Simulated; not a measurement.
# Mg6Au2, BLYP: a self-consistent calculation at fixed positions

Program: an electronic-structure code (development build), plane waves with its own PAW datasets. The cell matches entry 1510237 of the Crystallography Open Database, at 0.998 times its volume per atom.

## Input

Lengths are in Å, energies in eV and positions fractional. Keys for the starting density, mixing and convergence are left out.

```yaml
crystal:
  lattice:
    - [4.63758, 0.0, 0.0]
    - [-2.31879, 4.016264, 0.0]
    - [0.0, 0.0, 8.455588]
  atoms:
    - { symbol: Mg, position: [0.3333, 0.6667, 0.583] }
    - { symbol: Mg, position: [0.6666, 0.3333, 0.083] }
    - { symbol: Mg, position: [0.3333, 0.6667, 0.917] }
    - { symbol: Mg, position: [0.6667, 0.3334, 0.417] }
    - { symbol: Au, position: [0.0, 0.0, 0.25] }
    - { symbol: Au, position: [0.0, 0.0, 0.75] }
    - { symbol: Mg, position: [0.3333, 0.6667, 0.25] }
    - { symbol: Mg, position: [0.6666, 0.3333, 0.75] }
kpoints:
  mp_grid: { grid: [5, 5, 2], shift: [0.0, 0.0, 0.0] }
magnetization:
  spin_polarized: false
scf:
  occupations: { method: fermi_dirac }
  lower_state_search: "off"
hamiltonian:
  pseudopotentials: { kind: paw }
  xc: blyp
basis:
  ecutwfc: 420
```

## Result

- Free energy: -37914.4601 eV per cell, -4739.3075 eV per atom (its zero depends on the PAW datasets)
- Energy extrapolated to zero smearing: -37914.4130 eV per cell
- Valence electrons: 98
- k-points at the start of the run: 26
- Spin: not polarised

Electrons near each atom are the smooth valence density's integral over a sphere (radii in Å: Mg 1.40, Au 1.40). The spheres may overlap, only waves up to 11 Å⁻¹ are summed, and the values aren't ionic charges.

| Atom | Electrons |
|---|---|
| Mg 1 | 8.99 |
| Mg 2 | 8.99 |
| Mg 3 | 8.99 |
| Mg 4 | 8.99 |
| Au 5 | 17.91 |
| Au 6 | 17.91 |
| Mg 7 | 9.24 |
| Mg 8 | 9.24 |

Long-wave Fourier components of the smooth valence density, as its integral over the cell times exp(-iG·r), in electrons:

| h k l | d, Å | Re | Im |
|---|---|---|---|
| 0 0 2 | 4.228 | -29.5 | 0.00 |
| 0 1 0 | 4.016 | 4.91 | 0.00 |
| 1 0 0 | 4.016 | 4.90 | -0.01 |
| 1 -1 0 | 4.016 | 4.90 | -0.01 |
| 0 1 1 | 3.628 | 0.12 | 0.00 |
| 0 1 -1 | 3.628 | -0.12 | 0.00 |
| 1 0 1 | 3.628 | -0.12 | 0.00 |
| 1 0 -1 | 3.628 | 0.11 | 0.00 |
| 1 -1 1 | 3.628 | 0.12 | 0.00 |
| 1 -1 -1 | 3.628 | -0.12 | 0.00 |
| 0 1 2 | 2.912 | -22.8 | 0.00 |
| 0 1 -2 | 2.912 | -22.8 | 0.00 |
| 1 0 2 | 2.912 | -22.8 | 0.00 |
| 1 0 -2 | 2.912 | -22.8 | 0.00 |

This state isn't known to be the ground state.
